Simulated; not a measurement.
# Sr4Pb2, PBE: a self-consistent calculation at fixed positions

Program: an electronic-structure code (development build), plane waves with its own PAW datasets. The cell is a known structure type with other elements put in, then strained and with its atoms displaced. It was generated, and needn't be a real material.

## Input

Lengths are in Å, energies in eV and positions fractional. Keys for the starting density, mixing and convergence are left out.

```yaml
crystal:
  lattice:
    - [0.007023, 5.005199, 0.002468]
    - [4.980276, 0.007023, -0.003169]
    - [2.499242, 2.501755, -8.87122]
  atoms:
    - { symbol: Sr, position: [0.51069, 0.06127, 0.969428] }
    - { symbol: Sr, position: [0.963077, 0.488255, 0.030627] }
    - { symbol: Sr, position: [0.36979, 0.260709, 0.347016] }
    - { symbol: Sr, position: [0.685136, 0.689079, 0.666567] }
    - { symbol: Pb, position: [0.217339, 0.099072, 0.701945] }
    - { symbol: Pb, position: [0.874179, 0.827228, 0.277698] }
kpoints:
  mp_grid: { grid: [4, 4, 2], shift: [0.0, 0.0, 0.0] }
magnetization:
  spin_polarized: false
scf:
  occupations: { method: fermi_dirac }
  lower_state_search: "off"
hamiltonian:
  pseudopotentials: { kind: paw }
  xc: pbe
basis:
  ecutwfc: 420
```

## Result

- Free energy: -37991.1000 eV per cell, -6331.8500 eV per atom (its zero depends on the PAW datasets)
- Energy extrapolated to zero smearing: -37990.9977 eV per cell
- Valence electrons: 68
- k-points at the start of the run: 20
- Spin: not polarised

Electrons near each atom are the smooth valence density's integral over a sphere (radii in Å: Sr 1.40, Pb 1.40). The spheres may overlap, only waves up to 11 Å⁻¹ are summed, and the values aren't ionic charges.

| Atom | Electrons |
|---|---|
| Sr 1 | 8.10 |
| Sr 2 | 8.10 |
| Sr 3 | 8.03 |
| Sr 4 | 8.04 |
| Pb 5 | 12.17 |
| Pb 6 | 12.14 |

Long-wave Fourier components of the smooth valence density, as its integral over the cell times exp(-iG·r), in electrons:

| h k l | d, Å | Re | Im |
|---|---|---|---|
| 0 0 1 | 8.871 | 1.82 | 0.01 |
| 1 0 0 | 4.818 | 2.17 | 0.46 |
| 1 0 1 | 4.816 | 10.2 | -3.01 |
| 0 1 1 | 4.796 | 2.20 | 2.08 |
| 0 1 0 | 4.793 | 10.3 | -0.32 |
| 0 0 2 | 4.435 | -11.6 | -1.89 |
| 1 0 -1 | 3.822 | -5.74 | 8.60 |
| 1 0 2 | 3.819 | -3.75 | -3.21 |
| 0 1 2 | 3.812 | -4.54 | -3.50 |
| 0 1 -1 | 3.807 | -6.28 | -5.26 |
| 1 1 1 | 3.535 | 17.4 | 0.31 |
| 1 -1 0 | 3.525 | 13.9 | -14.3 |
| 1 1 2 | 3.284 | -15.6 | 0.95 |
| 1 1 0 | 3.284 | -22.2 | 1.10 |

This state isn't known to be the ground state.
